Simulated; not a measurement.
# Bi2In2TaLu3, PBE: a self-consistent calculation at fixed positions

Program: an electronic-structure code (development build), plane waves with its own PAW datasets. The cell is a stack of two films. It was generated, and needn't be a real material.

## Input

Lengths are in Å, energies in eV and positions fractional. Keys for the starting density, mixing and convergence are left out.

```yaml
crystal:
  lattice:
    - [4.706465, 0.006955, 0.080222]
    - [-0.009715, -6.585837, -0.054603]
    - [0.118607, 0.057797, 6.864028]
  atoms:
    - { symbol: Bi, position: [0.123632, 0.680111, 0.345852] }
    - { symbol: Bi, position: [0.593744, 0.079648, 0.216585] }
    - { symbol: In, position: [0.611621, 0.501343, 0.122197] }
    - { symbol: In, position: [0.119217, 0.259199, 0.414691] }
    - { symbol: Ta, position: [0.099702, 0.36799, 0.869793] }
    - { symbol: Lu, position: [0.091281, 0.857152, 0.890259] }
    - { symbol: Lu, position: [0.537527, 0.5443, 0.675541] }
    - { symbol: Lu, position: [0.623684, 0.078519, 0.649119] }
kpoints:
  mp_grid: { grid: [4, 3, 3], shift: [0.5, 0.5, 0.5] }
magnetization:
  spin_polarized: false
scf:
  occupations: { method: fermi_dirac }
  lower_state_search: "off"
hamiltonian:
  pseudopotentials: { kind: paw }
  xc: pbe
basis:
  ecutwfc: 420
```

## Result

- Free energy: -90115.8089 eV per cell, -11264.4761 eV per atom (its zero depends on the PAW datasets)
- Energy extrapolated to zero smearing: -90115.6905 eV per cell
- Valence electrons: 144
- k-points at the start of the run: 18
- Spin: not polarised

Electrons near each atom are the smooth valence density's integral over a sphere (radii in Å: Bi 1.40, In 1.40, Ta 1.40, Lu 1.40). The spheres may overlap, only waves up to 11 Å⁻¹ are summed, and the values aren't ionic charges.

| Atom | Electrons |
|---|---|
| Bi 1 | 12.93 |
| Bi 2 | 12.95 |
| In 3 | 11.55 |
| In 4 | 11.59 |
| Ta 5 | 11.05 |
| Lu 6 | 22.80 |
| Lu 7 | 23.05 |
| Lu 8 | 22.93 |

Long-wave Fourier components of the smooth valence density, as its integral over the cell times exp(-iG·r), in electrons:

| h k l | d, Å | Re | Im |
|---|---|---|---|
| 0 0 1 | 6.860 | -4.83 | 24.4 |
| 0 1 0 | 6.585 | -1.46 | -0.76 |
| 0 1 -1 | 4.791 | 6.01 | 11.0 |
| 0 1 1 | 4.712 | -2.57 | 14.9 |
| 1 0 0 | 4.704 | -11.6 | 0.55 |
| 1 0 1 | 3.943 | 13.4 | -16.0 |
| 1 -1 0 | 3.833 | -4.61 | -6.10 |
| 1 1 0 | 3.823 | 20.4 | 19.4 |
| 1 0 -1 | 3.819 | 21.5 | 2.21 |
| 0 0 2 | 3.430 | -20.8 | -3.03 |
| 1 -1 1 | 3.401 | 5.04 | -8.71 |
| 1 1 1 | 3.366 | 10.9 | 11.0 |
| 1 1 -1 | 3.314 | 12.4 | -20.6 |
| 1 -1 -1 | 3.293 | 6.57 | -30.5 |

This state isn't known to be the ground state.
